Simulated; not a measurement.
# SmCu5, PBE: a self-consistent calculation at fixed positions

Program: an electronic-structure code (development build), plane waves with its own PAW datasets. The cell is strained, with displaced atoms. It was generated, and needn't be a real material.

## Input

Lengths are in Å, energies in eV and positions fractional. Keys for the starting density, mixing and convergence are left out.

```yaml
crystal:
  lattice:
    - [2.645154, 4.321957, -0.030441]
    - [-2.56626, 4.276407, 0.093864]
    - [-0.100419, 0.029581, 4.100385]
  atoms:
    - { symbol: Sm, position: [0.016922, 0.980442, 0.992077] }
    - { symbol: Cu, position: [0.340339, 0.334707, 0.004767] }
    - { symbol: Cu, position: [0.668976, 0.667619, 0.999432] }
    - { symbol: Cu, position: [0.506198, 0.490455, 0.512849] }
    - { symbol: Cu, position: [0.521089, 0.971102, 0.501577] }
    - { symbol: Cu, position: [0.988198, 0.500561, 0.488905] }
kpoints:
  mp_grid: { grid: [4, 4, 5], shift: [0.0, 0.0, 0.5] }
magnetization:
  spin_polarized: true
scf:
  occupations: { method: fermi_dirac }
hamiltonian:
  pseudopotentials: { kind: paw }
  xc: pbe
basis:
  ecutwfc: 420
```

## Result

- Free energy: -41371.0604 eV per cell, -6895.1767 eV per atom (its zero depends on the PAW datasets)
- Energy extrapolated to zero smearing: -41370.9038 eV per cell
- Valence electrons: 111
- k-points at the start of the run: 42
- Spin: collinear
- Total spin moment of the cell: about 6.1 μB

Electrons near each atom are the smooth valence density's integral over a sphere (radii in Å: Sm 1.40, Cu 1.40). The spheres may overlap, only waves up to 11 Å⁻¹ are summed, and the values aren't ionic charges. The spin moments are the program's own, from other spheres that don't overlap.

| Atom | Electrons | Spin moment, μB |
|---|---|---|
| Sm 1 | 13.80 | 5.54 |
| Cu 2 | 18.68 | 0.01 |
| Cu 3 | 18.76 | 0.01 |
| Cu 4 | 18.77 | 0.03 |
| Cu 5 | 18.73 | 0.03 |
| Cu 6 | 18.71 | 0.03 |

Long-wave Fourier components of the smooth valence density, as its integral over the cell times exp(-iG·r), in electrons:

| h k l | d, Å | Re | Im |
|---|---|---|---|
| 1 0 0 | 4.490 | -22.1 | 3.35 |
| 0 1 0 | 4.417 | -22.0 | 3.63 |
| 1 1 0 | 4.298 | -21.1 | -0.84 |
| 0 0 1 | 4.096 | -5.04 | 0.47 |
| 0 1 1 | 3.080 | 8.55 | -0.01 |
| 1 0 -1 | 3.079 | 8.78 | -2.40 |
| 1 1 1 | 2.988 | 9.42 | 4.74 |
| 1 0 1 | 2.976 | 7.81 | -5.74 |
| 1 1 -1 | 2.943 | 8.62 | -0.55 |
| 0 1 -1 | 2.933 | 9.03 | -1.24 |
| 1 -1 0 | 2.603 | 21.5 | -0.49 |
| 2 1 0 | 2.530 | 20.6 | -5.20 |
| 1 2 0 | 2.491 | 20.6 | -3.38 |
| 1 -1 -1 | 2.247 | 42.4 | -5.30 |

This state isn't known to be the ground state. An open f shell has many self-consistent states, and a run often ends in a higher one.
